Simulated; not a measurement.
# O6B2Tl6, a composed functional: a self-consistent calculation at fixed positions

Program: an electronic-structure code (development build), plane waves with its own PAW datasets. The cell is strained, with displaced atoms. It was generated, and needn't be a real material.

## Input

Lengths are in Å, energies in eV and positions fractional. Keys for the starting density, mixing and convergence are left out.

```yaml
crystal:
  lattice:
    - [9.33609, -0.048539, 0.015977]
    - [-4.710081, 8.064834, 0.090066]
    - [0.006503, 0.046083, 3.752044]
  atoms:
    - { symbol: O, position: [0.575948, 0.161853, 0.237633] }
    - { symbol: O, position: [0.414572, 0.572189, 0.736522] }
    - { symbol: O, position: [0.84775, 0.410597, 0.218828] }
    - { symbol: O, position: [0.418336, 0.832703, 0.767283] }
    - { symbol: O, position: [0.568322, 0.415027, 0.253977] }
    - { symbol: O, position: [0.167657, 0.589064, 0.7505] }
    - { symbol: B, position: [0.66309, 0.316811, 0.248909] }
    - { symbol: B, position: [0.34815, 0.668204, 0.764726] }
    - { symbol: Tl, position: [0.30849, 0.36078, 0.261027] }
    - { symbol: Tl, position: [0.94028, 0.299623, 0.758312] }
    - { symbol: Tl, position: [0.654337, 0.948946, 0.221228] }
    - { symbol: Tl, position: [0.710548, 0.654045, 0.753662] }
    - { symbol: Tl, position: [0.079291, 0.7119, 0.249312] }
    - { symbol: Tl, position: [0.36026, 0.055393, 0.727915] }
kpoints:
  mp_grid: { grid: [3, 3, 5], shift: [0.0, 0.0, 0.5] }
magnetization:
  spin_polarized: false
scf:
  occupations: { method: fermi_dirac, width: 0.1157 }
  lower_state_search: "off"
hamiltonian:
  pseudopotentials: { kind: paw }
  xc: { exchange: rpw86, correlation: pbe }
basis:
  ecutwfc: 420
```

## Result

- Free energy: -72920.0969 eV per cell, -5208.5784 eV per atom (its zero depends on the PAW datasets)
- Energy extrapolated to zero smearing: -72920.0966 eV per cell
- Valence electrons: 120
- k-points at the start of the run: 23
- Spin: not polarised

Electrons near each atom are the smooth valence density's integral over a sphere (radii in Å: O 0.95, B 1.15, Tl 1.40). The spheres may overlap, only waves up to 11 Å⁻¹ are summed, and the values aren't ionic charges.

| Atom | Electrons |
|---|---|
| O 1 | 5.95 |
| O 2 | 5.86 |
| O 3 | 5.72 |
| O 4 | 5.86 |
| O 5 | 5.68 |
| O 6 | 5.75 |
| B 7 | 4.93 |
| B 8 | 5.45 |
| Tl 9 | 11.25 |
| Tl 10 | 11.20 |
| Tl 11 | 11.18 |
| Tl 12 | 11.15 |
| Tl 13 | 11.17 |
| Tl 14 | 11.19 |

Long-wave Fourier components of the smooth valence density, as the integral over the cell of the density times exp(-iG·r), in electrons:

| h k l | d, Å | Re | Im |
|---|---|---|---|
| 1 -1 0 | 8.110 | -16.9 | 1.17 |
| 0 1 0 | 8.038 | -14.9 | 0.12 |
| 1 0 0 | 8.037 | -17.0 | -1.22 |
| 1 -2 0 | 4.669 | -13.0 | -1.60 |
| 2 -1 0 | 4.668 | -15.9 | 2.16 |
| 1 1 0 | 4.627 | -9.88 | 2.84 |
| 2 -2 0 | 4.055 | 2.40 | 0.20 |
| 0 2 0 | 4.019 | -2.90 | 1.30 |
| 2 0 0 | 4.018 | -2.28 | 2.14 |
| 0 0 1 | 3.751 | 1.96 | 0.15 |
| 0 1 1 | 3.432 | -12.6 | 0.14 |
| 1 0 1 | 3.419 | 11.1 | 4.11 |
| 1 -1 -1 | 3.417 | 8.94 | 2.01 |
| 1 -1 1 | 3.393 | -14.3 | 1.90 |

This state isn't known to be the ground state.
